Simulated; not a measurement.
# Zr2Zn4, a composed functional: a self-consistent calculation at fixed positions

Program: an electronic-structure code (development build), plane waves with its own PAW datasets. The cell is a crystal's, with a point defect. It was generated, and needn't be a real material.

## Input

Lengths are in Å, energies in eV and positions fractional. Keys for the starting density, mixing and convergence are left out.

```yaml
crystal:
  lattice:
    - [0.037101, 3.76085, 3.657659]
    - [3.629606, 0.117813, 3.576947]
    - [3.707352, 3.757884, 0.040067]
  atoms:
    - { symbol: Zr, position: [0.024209, 0.998251, 0.988203] }
    - { symbol: Zn, position: [0.281788, 0.230292, 0.226621] }
    - { symbol: Zr, position: [0.603864, 0.629832, 0.643475] }
    - { symbol: Zn, position: [0.13329, 0.620807, 0.632276] }
    - { symbol: Zn, position: [0.626898, 0.620041, 0.114176] }
    - { symbol: Zn, position: [0.632625, 0.13185, 0.624498] }
kpoints:
  mp_grid: { grid: [4, 5, 4], shift: [0.0, 0.0, 0.0] }
magnetization:
  spin_polarized: false
scf:
  occupations: { method: gaussian, width: 0.0626 }
  lower_state_search: "off"
hamiltonian:
  pseudopotentials: { kind: paw }
  xc: { exchange: b88, correlation: vwn5 }
basis:
  ecutwfc: 420
```

## Result

- Free energy: -21931.4285 eV per cell, -3655.2381 eV per atom (its zero depends on the PAW datasets)
- Energy extrapolated to zero smearing: -21931.4225 eV per cell
- Valence electrons: 72
- k-points at the start of the run: 42
- Spin: not polarised

Electrons near each atom are the smooth valence density's integral over a sphere (radii in Å: Zr 1.40, Zn 1.40). The spheres may overlap, only waves up to 11 Å⁻¹ are summed, and the values aren't ionic charges.

| Atom | Electrons |
|---|---|
| Zr 1 | 10.17 |
| Zn 2 | 11.25 |
| Zr 3 | 10.55 |
| Zn 4 | 11.68 |
| Zn 5 | 11.67 |
| Zn 6 | 11.73 |

Long-wave Fourier components of the smooth valence density, as the integral over the cell of the density times exp(-iG·r), in electrons:

| h k l | d, Å | Re | Im |
|---|---|---|---|
| 1 1 1 | 4.286 | -7.93 | -5.33 |
| 1 0 0 | 4.231 | -7.45 | 1.17 |
| 0 0 1 | 4.224 | -1.79 | 5.12 |
| 0 1 0 | 4.107 | -4.02 | 2.52 |
| 1 0 1 | 3.697 | -1.94 | 1.84 |
| 0 1 1 | 3.648 | -3.58 | 0.15 |
| 1 1 0 | 3.596 | -0.10 | 1.72 |
| 1 1 2 | 2.639 | 15.7 | -0.40 |
| 2 1 1 | 2.622 | 15.5 | -2.19 |
| 1 0 -1 | 2.576 | 8.97 | -2.21 |
| 1 -1 0 | 2.557 | 9.06 | -2.11 |
| 1 2 1 | 2.546 | 15.3 | 3.00 |
| 0 1 -1 | 2.536 | 9.47 | 1.12 |
| 2 1 2 | 2.260 | 12.4 | -14.8 |

This state isn't known to be the ground state.
